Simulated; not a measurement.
# Sn6Gd2, PBE: a self-consistent calculation at fixed positions

Program: an electronic-structure code (development build), plane waves with its own PAW datasets. The cell matches entry 1523859 of the Crystallography Open Database, at 1.008 times its volume per atom.

## Input

Lengths are in Å, energies in eV and positions fractional. Keys for the starting density, mixing and convergence are left out.

```yaml
crystal:
  lattice:
    - [4.68168867, 0.0, 0.0]
    - [0.0, 9.36337733, 0.0]
    - [0.0, 0.0, 4.68168867]
  atoms:
    - { symbol: Sn, position: [0.0, 0.25, 0.5] }
    - { symbol: Sn, position: [0.0, 0.75, 0.5] }
    - { symbol: Sn, position: [0.5, 0.0, 0.5] }
    - { symbol: Sn, position: [0.5, 0.5, 0.5] }
    - { symbol: Sn, position: [0.5, 0.25, 0.0] }
    - { symbol: Sn, position: [0.5, 0.75, 0.0] }
    - { symbol: Gd, position: [0.0, 0.0, 0.0] }
    - { symbol: Gd, position: [0.0, 0.5, 0.0] }
kpoints:
  mp_grid: { grid: [4, 2, 4], shift: [0.5, 0.5, 0.5] }
magnetization:
  spin_polarized: true
scf:
  occupations: { method: fermi_dirac, width: 0.0914 }
hamiltonian:
  pseudopotentials: { kind: paw }
  xc: pbe
basis:
  ecutwfc: 420
```

## Result

- Free energy: -54813.6620 eV per cell, -6851.7077 eV per atom (its zero depends on the PAW datasets)
- Energy extrapolated to zero smearing: -54813.5749 eV per cell
- Valence electrons: 120
- k-points at the start of the run: 16 (the crystal's symmetry wasn't imposed)
- Spin: collinear
- Total spin moment of the cell: about 0.0 μB

Electrons near each atom are the smooth valence density's integral over a sphere (radii in Å: Sn 1.40, Gd 1.40). The spheres may overlap, only waves up to 11 Å⁻¹ are summed, and the values aren't ionic charges. The spin moments are the program's own, from other spheres that don't overlap.

| Atom | Electrons | Spin moment, μB |
|---|---|---|
| Sn 1 | 12.24 | 0.00 |
| Sn 2 | 12.24 | 0.00 |
| Sn 3 | 12.24 | 0.03 |
| Sn 4 | 12.24 | -0.03 |
| Sn 5 | 12.24 | 0.00 |
| Sn 6 | 12.24 | 0.00 |
| Gd 7 | 15.76 | -6.92 |
| Gd 8 | 15.76 | 6.92 |

Long-wave Fourier components of the smooth valence density, as its integral over the cell times exp(-iG·r), in electrons:

| h k l | d, Å | Re | Im |
|---|---|---|---|
| 0 0 1 | 4.682 | 6.01 | 0.00 |
| 1 0 0 | 4.682 | 6.01 | 0.00 |
| 0 2 0 | 4.682 | 6.01 | 0.00 |
| 1 0 1 | 3.311 | 4.75 | 0.00 |
| 1 0 -1 | 3.311 | 4.75 | 0.00 |
| 0 2 1 | 3.311 | 4.75 | 0.00 |
| 0 2 -1 | 3.311 | 4.75 | 0.00 |
| 1 2 0 | 3.311 | 4.75 | 0.00 |
| 1 -2 0 | 3.311 | 4.75 | 0.00 |
| 1 2 1 | 2.703 | 63.2 | 0.00 |
| 1 2 -1 | 2.703 | 63.2 | 0.00 |
| 1 -2 1 | 2.703 | 63.2 | 0.00 |
| 1 -2 -1 | 2.703 | 63.2 | 0.00 |
| 0 0 2 | 2.341 | 54.1 | 0.00 |

This state isn't known to be the ground state.
